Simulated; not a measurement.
# B2N2, r2SCAN: a self-consistent calculation at fixed positions

Program: an electronic-structure code (development build), plane waves with its own PAW datasets. The cell matches entry 2016173 of the Crystallography Open Database, at 0.989 times its volume per atom.

## Input

Lengths are in Å, energies in eV and positions fractional. Keys for the starting density, mixing and convergence are left out.

```yaml
crystal:
  lattice:
    - [1.265342, 2.191632, 0.0]
    - [-1.265342, 2.191632, 0.0]
    - [0.0, 0.0, 6.573801]
  atoms:
    - { symbol: B, position: [0.0, 0.0, 0.5] }
    - { symbol: B, position: [0.3333, 0.3334, 0.0] }
    - { symbol: "N", position: [0.0, 0.0, 0.0] }
    - { symbol: "N", position: [0.3333, 0.3334, 0.5] }
kpoints:
  mp_grid: { grid: [8, 8, 3], shift: [0.0, 0.0, 0.5] }
magnetization:
  spin_polarized: false
scf:
  occupations: { method: methfessel_paxton, width: 0.0179 }
  lower_state_search: "off"
hamiltonian:
  pseudopotentials: { kind: paw }
  xc: r2scan
basis:
  ecutwfc: 500
```

## Result

- Free energy: -1088.2093 eV per cell, -272.0523 eV per atom (its zero depends on the PAW datasets)
- Energy extrapolated to zero smearing: -1088.2093 eV per cell
- Valence electrons: 16
- k-points at the start of the run: 42
- Spin: not polarised

Electrons near each atom are the smooth valence density's integral over a sphere (radii in Å: B 1.15, N 1.02). The spheres may overlap, only waves up to 11 Å⁻¹ are summed, and the values aren't ionic charges.

| Atom | Electrons |
|---|---|
| B 1 | 4.35 |
| B 2 | 4.35 |
| N 3 | 5.51 |
| N 4 | 5.51 |

Long-wave Fourier components of the smooth valence density, as its integral over the cell times exp(-iG·r), in electrons:

| h k l | d, Å | Re | Im |
|---|---|---|---|
| 0 0 2 | 3.287 | 10.3 | 0.00 |
| 0 1 0 | 2.192 | 1.58 | -2.74 |
| 1 0 0 | 2.192 | 1.58 | -2.74 |
| 1 1 0 | 2.192 | 1.58 | 2.74 |
| 0 1 1 | 2.079 | 2.68 | 1.55 |
| 0 1 -1 | 2.079 | 2.68 | 1.55 |
| 1 0 1 | 2.079 | 2.68 | 1.55 |
| 1 0 -1 | 2.079 | 2.68 | 1.55 |
| 1 1 1 | 2.079 | 2.68 | -1.55 |
| 1 1 -1 | 2.079 | 2.68 | -1.55 |
| 0 1 2 | 1.823 | 1.11 | -1.92 |
| 0 1 -2 | 1.823 | 1.11 | -1.92 |
| 1 0 2 | 1.823 | 1.11 | -1.92 |
| 1 0 -2 | 1.823 | 1.11 | -1.92 |

This state isn't known to be the ground state.
